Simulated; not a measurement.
# Sr2Cu3Cl2O4, a composed functional: a self-consistent calculation at fixed positions

Program: an electronic-structure code (development build), plane waves with its own PAW datasets. The cell is strained, with displaced atoms. It was generated, and needn't be a real material.

## Input

Lengths are in Å, energies in eV and positions fractional. Keys for the starting density, mixing and convergence are left out.

```yaml
crystal:
  lattice:
    - [0.038591, 5.480165, -0.003008]
    - [5.495647, 0.038591, 0.033653]
    - [2.728331, 2.762845, -6.315779]
  atoms:
    - { symbol: Sr, position: [0.422216, 0.37455, 0.232612] }
    - { symbol: Sr, position: [0.641573, 0.639769, 0.759263] }
    - { symbol: Cu, position: [0.492216, 0.978276, 0.023738] }
    - { symbol: Cu, position: [0.009999, 0.480791, 0.990158] }
    - { symbol: Cu, position: [0.010142, 0.028267, 0.994176] }
    - { symbol: Cl, position: [0.730447, 0.219644, 0.505718] }
    - { symbol: Cl, position: [0.18255, 0.711293, 0.536569] }
    - { symbol: O, position: [0.231592, 0.27259, 0.998782] }
    - { symbol: O, position: [0.220332, 0.738949, 0.026991] }
    - { symbol: O, position: [0.754438, 0.76583, 0.013254] }
    - { symbol: O, position: [0.786795, 0.294923, 0.021094] }
kpoints:
  mp_grid: { grid: [4, 4, 3], shift: [0.5, 0.5, 0.0] }
magnetization:
  spin_polarized: false
scf:
  occupations: { method: fermi_dirac }
  lower_state_search: "off"
hamiltonian:
  pseudopotentials: { kind: paw }
  xc: { exchange: { b88: 0.4, rpbe: 0.6 }, correlation: pbe }
basis:
  ecutwfc: 420
```

## Result

- Free energy: -31446.7261 eV per cell, -2858.7933 eV per atom (its zero depends on the PAW datasets)
- Energy extrapolated to zero smearing: -31446.6715 eV per cell
- Valence electrons: 115
- k-points at the start of the run: 24
- Spin: not polarised

Electrons near each atom are the smooth valence density's integral over a sphere (radii in Å: Sr 1.40, Cu 1.40, Cl 1.28, O 0.95). The spheres may overlap, only waves up to 11 Å⁻¹ are summed, and the values aren't ionic charges.

| Atom | Electrons |
|---|---|
| Sr 1 | 8.22 |
| Sr 2 | 8.12 |
| Cu 3 | 18.86 |
| Cu 4 | 21.15 |
| Cu 5 | 19.31 |
| Cl 6 | 6.24 |
| Cl 7 | 6.25 |
| O 8 | 5.84 |
| O 9 | 5.66 |
| O 10 | 5.71 |
| O 11 | 6.08 |

Long-wave Fourier components of the smooth valence density, as the integral over the cell of the density times exp(-iG·r), in electrons:

| h k l | d, Å | Re | Im |
|---|---|---|---|
| 0 0 1 | 6.331 | 64.6 | -1.41 |
| 0 1 0 | 5.063 | 4.61 | -2.08 |
| 1 0 1 | 5.031 | 9.80 | 2.50 |
| 1 0 0 | 5.027 | 10.7 | -0.33 |
| 0 1 1 | 5.018 | 3.56 | -5.00 |
| 1 1 1 | 3.908 | -14.3 | -13.2 |
| 1 -1 0 | 3.853 | -13.6 | 4.50 |
| 0 1 -1 | 3.367 | 19.9 | -0.03 |
| 1 0 2 | 3.346 | 24.9 | 3.24 |
| 1 0 -1 | 3.342 | 21.3 | -8.15 |
| 1 1 0 | 3.337 | -8.33 | -3.92 |
| 0 1 2 | 3.328 | 21.7 | -7.29 |
| 1 1 2 | 3.314 | -6.91 | -4.28 |
| 1 -1 1 | 3.305 | -7.35 | 8.93 |

This state isn't known to be the ground state.
